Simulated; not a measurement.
# Co8B2Lu2, PBE: a self-consistent calculation at fixed positions

Program: an electronic-structure code (development build), plane waves with its own PAW datasets. The cell is disordered. It was generated, and needn't be a real material.

## Input

Lengths are in Å, energies in eV and positions fractional. Keys for the starting density, mixing and convergence are left out.

```yaml
crystal:
  lattice:
    - [6.007549, 0.934104, -0.509725]
    - [-0.95305, 5.841377, -0.015334]
    - [-0.117256, -0.143464, 4.506501]
  atoms:
    - { symbol: Co, position: [0.622754, 0.859235, 0.095234] }
    - { symbol: Co, position: [0.911914, 0.005994, 0.860907] }
    - { symbol: B, position: [0.617561, 0.151423, 0.844537] }
    - { symbol: B, position: [0.647938, 0.929589, 0.548963] }
    - { symbol: Co, position: [0.155254, 0.044382, 0.287849] }
    - { symbol: Co, position: [0.509261, 0.194241, 0.308183] }
    - { symbol: Co, position: [0.342582, 0.843402, 0.670087] }
    - { symbol: Co, position: [0.074218, 0.666151, 0.907912] }
    - { symbol: Co, position: [0.910698, 0.344799, 0.143662] }
    - { symbol: Co, position: [0.022482, 0.691637, 0.399462] }
    - { symbol: Lu, position: [0.664972, 0.534285, 0.679879] }
    - { symbol: Lu, position: [0.24929, 0.27563, 0.802667] }
kpoints:
  mp_grid: { grid: [3, 3, 4], shift: [0.0, 0.5, 0.0] }
magnetization:
  spin_polarized: false
scf:
  occupations: { method: fermi_dirac }
  lower_state_search: "off"
hamiltonian:
  pseudopotentials: { kind: paw }
  xc: pbe
basis:
  ecutwfc: 420
```

## Result

- Free energy: -70781.1193 eV per cell, -5898.4266 eV per atom (its zero depends on the PAW datasets)
- Energy extrapolated to zero smearing: -70780.7626 eV per cell
- Valence electrons: 192
- k-points at the start of the run: 19
- Spin: not polarised

Electrons near each atom are the smooth valence density's integral over a sphere (radii in Å: Co 1.39, B 1.15, Lu 1.40). The spheres may overlap, only waves up to 11 Å⁻¹ are summed, and the values aren't ionic charges.

| Atom | Electrons |
|---|---|
| Co 1 | 16.90 |
| Co 2 | 17.27 |
| B 3 | 3.07 |
| B 4 | 3.02 |
| Co 5 | 16.92 |
| Co 6 | 16.95 |
| Co 7 | 17.00 |
| Co 8 | 17.04 |
| Co 9 | 16.75 |
| Co 10 | 16.81 |
| Lu 11 | 23.18 |
| Lu 12 | 23.27 |

Long-wave Fourier components of the smooth valence density, as its integral over the cell times exp(-iG·r), in electrons:

| h k l | d, Å | Re | Im |
|---|---|---|---|
| 1 0 0 | 6.061 | 14.8 | -6.38 |
| 0 1 0 | 5.916 | 10.6 | 2.46 |
| 0 0 1 | 4.479 | 12.4 | 16.3 |
| 1 -1 0 | 4.256 | 3.06 | -24.8 |
| 1 1 0 | 4.211 | -15.6 | -6.73 |
| 1 0 -1 | 3.816 | 7.95 | 15.1 |
| 0 1 -1 | 3.625 | 19.1 | 9.70 |
| 0 1 1 | 3.519 | -5.17 | -26.1 |
| 1 0 1 | 3.420 | 25.7 | 0.47 |
| 1 1 -1 | 3.236 | -16.7 | -1.75 |
| 1 -1 -1 | 3.179 | 9.36 | 8.20 |
| 2 0 0 | 3.030 | 8.14 | -23.2 |
| 1 -1 1 | 3.000 | -4.90 | 55.9 |
| 0 2 0 | 2.958 | -14.2 | -1.50 |

This state isn't known to be the ground state.
